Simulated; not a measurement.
# O4Gd2Na2, PBE: a self-consistent calculation at fixed positions

Program: an electronic-structure code (development build), plane waves with its own PAW datasets. The cell is strained, with displaced atoms. It was generated, and needn't be a real material.

## Input

Lengths are in Å, energies in eV and positions fractional. Keys for the starting density, mixing and convergence are left out.

```yaml
crystal:
  lattice:
    - [-0.001324, 4.709717, 0.017163]
    - [4.7455, -0.001324, -0.008875]
    - [2.382103, 2.334828, -5.330775]
  atoms:
    - { symbol: O, position: [0.196049, 0.215414, 0.571414] }
    - { symbol: O, position: [0.97096, 0.439138, 0.066078] }
    - { symbol: O, position: [0.534831, 0.047501, 0.935456] }
    - { symbol: O, position: [0.785594, 0.782837, 0.416165] }
    - { symbol: Gd, position: [0.033976, 0.02454, 0.962891] }
    - { symbol: Gd, position: [0.74599, 0.275022, 0.50171] }
    - { symbol: Na, position: [0.51441, 0.524722, 0.978496] }
    - { symbol: Na, position: [0.271345, 0.734311, 0.492086] }
kpoints:
  mp_grid: { grid: [4, 4, 4], shift: [0.5, 0.0, 0.5] }
magnetization:
  spin_polarized: false
scf:
  occupations: { method: fermi_dirac }
  lower_state_search: "off"
hamiltonian:
  pseudopotentials: { kind: paw }
  xc: pbe
basis:
  ecutwfc: 420
```

## Result

- Free energy: -23903.1586 eV per cell, -2987.8948 eV per atom (its zero depends on the PAW datasets)
- Energy extrapolated to zero smearing: -23902.3835 eV per cell
- Valence electrons: 78
- k-points at the start of the run: 32
- Spin: not polarised

Electrons near each atom are the smooth valence density's integral over a sphere (radii in Å: O 0.95, Gd 1.40, Na 1.40). The spheres may overlap, only waves up to 11 Å⁻¹ are summed, and the values aren't ionic charges.

| Atom | Electrons |
|---|---|
| O 1 | 5.69 |
| O 2 | 5.62 |
| O 3 | 5.64 |
| O 4 | 5.61 |
| Gd 5 | 16.04 |
| Gd 6 | 15.95 |
| Na 7 | 8.41 |
| Na 8 | 8.42 |

Long-wave Fourier components of the smooth valence density, as its integral over the cell times exp(-iG·r), in electrons:

| h k l | d, Å | Re | Im |
|---|---|---|---|
| 0 0 1 | 5.335 | -0.04 | 3.75 |
| 0 1 1 | 4.342 | 12.1 | 7.83 |
| 0 1 0 | 4.330 | 5.39 | -10.2 |
| 1 0 0 | 4.320 | 7.28 | 6.12 |
| 1 0 1 | 4.297 | 8.82 | -8.00 |
| 1 -1 0 | 3.344 | 0.41 | 0.35 |
| 1 1 1 | 3.342 | -0.01 | 0.05 |
| 0 1 2 | 2.851 | -6.29 | 2.45 |
| 1 0 -1 | 2.848 | -1.80 | -1.59 |
| 1 -1 -1 | 2.843 | 16.3 | -2.88 |
| 0 1 -1 | 2.841 | -0.59 | -4.35 |
| 1 1 0 | 2.835 | 16.9 | -7.41 |
| 1 1 2 | 2.829 | 16.8 | -1.18 |
| 1 0 2 | 2.828 | -2.70 | -1.03 |

This state isn't known to be the ground state.
